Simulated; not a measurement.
# Tm2Te2, r2SCAN: a self-consistent calculation at fixed positions

Program: an electronic-structure code (development build), plane waves with its own PAW datasets. The cell is strained, with displaced atoms. It was generated, and needn't be a real material.

## Input

Lengths are in Å, energies in eV and positions fractional. Keys for the starting density, mixing and convergence are left out.

```yaml
crystal:
  lattice:
    - [-3.174949, 6.347929, 3.162245]
    - [3.188616, -0.008836, 3.193584]
    - [3.175931, 3.172531, 0.003849]
  atoms:
    - { symbol: Tm, position: [0.255077, 0.75593, 0.481908] }
    - { symbol: Tm, position: [0.698619, 0.245958, 0.476154] }
    - { symbol: Te, position: [0.048514, 0.055404, 0.965507] }
    - { symbol: Te, position: [0.520363, 0.52887, 0.940615] }
kpoints:
  mp_grid: { grid: [3, 5, 5], shift: [0.0, 0.5, 0.5] }
magnetization:
  spin_polarized: false
scf:
  occupations: { method: fermi_dirac }
  lower_state_search: standard
hamiltonian:
  pseudopotentials: { kind: paw }
  xc: r2scan
basis:
  ecutwfc: 500
```

## Result

- Free energy: -39840.0912 eV per cell, -9960.0228 eV per atom (its zero depends on the PAW datasets)
- Energy extrapolated to zero smearing: -39839.7951 eV per cell
- Valence electrons: 78
- k-points at the start of the run: 38
- Spin: not polarised

Electrons near each atom are the smooth valence density's integral over a sphere (radii in Å: Tm 1.40, Te 1.40). The spheres may overlap, only waves up to 11 Å⁻¹ are summed, and the values aren't ionic charges.

| Atom | Electrons |
|---|---|
| Tm 1 | 20.90 |
| Tm 2 | 20.93 |
| Te 3 | 14.25 |
| Te 4 | 14.36 |

Long-wave Fourier components of the smooth valence density, as the integral over the cell of the density times exp(-iG·r), in electrons:

| h k l | d, Å | Re | Im |
|---|---|---|---|
| 1 0 0 | 7.323 | -7.88 | -3.62 |
| 0 1 0 | 3.849 | 0.63 | -1.84 |
| 0 1 1 | 3.837 | -1.63 | -3.91 |
| 1 0 1 | 3.831 | 6.97 | -1.86 |
| 1 -1 0 | 3.686 | -12.1 | -4.17 |
| 1 1 1 | 3.672 | -11.8 | -13.2 |
| 0 0 1 | 3.666 | -13.6 | 1.84 |
| 2 0 0 | 3.661 | -11.6 | -18.6 |
| 1 1 0 | 3.184 | 49.0 | -4.60 |
| 1 -1 -1 | 3.179 | 51.6 | -4.20 |
| 2 0 1 | 3.175 | 46.7 | 9.84 |
| 2 -1 0 | 2.923 | 9.24 | 1.22 |
| 2 1 1 | 2.915 | 8.86 | -0.63 |
| 1 0 -1 | 2.912 | 4.88 | -0.08 |

This state isn't known to be the ground state. Spin polarisation was switched off, and a magnetic state may lie much lower.
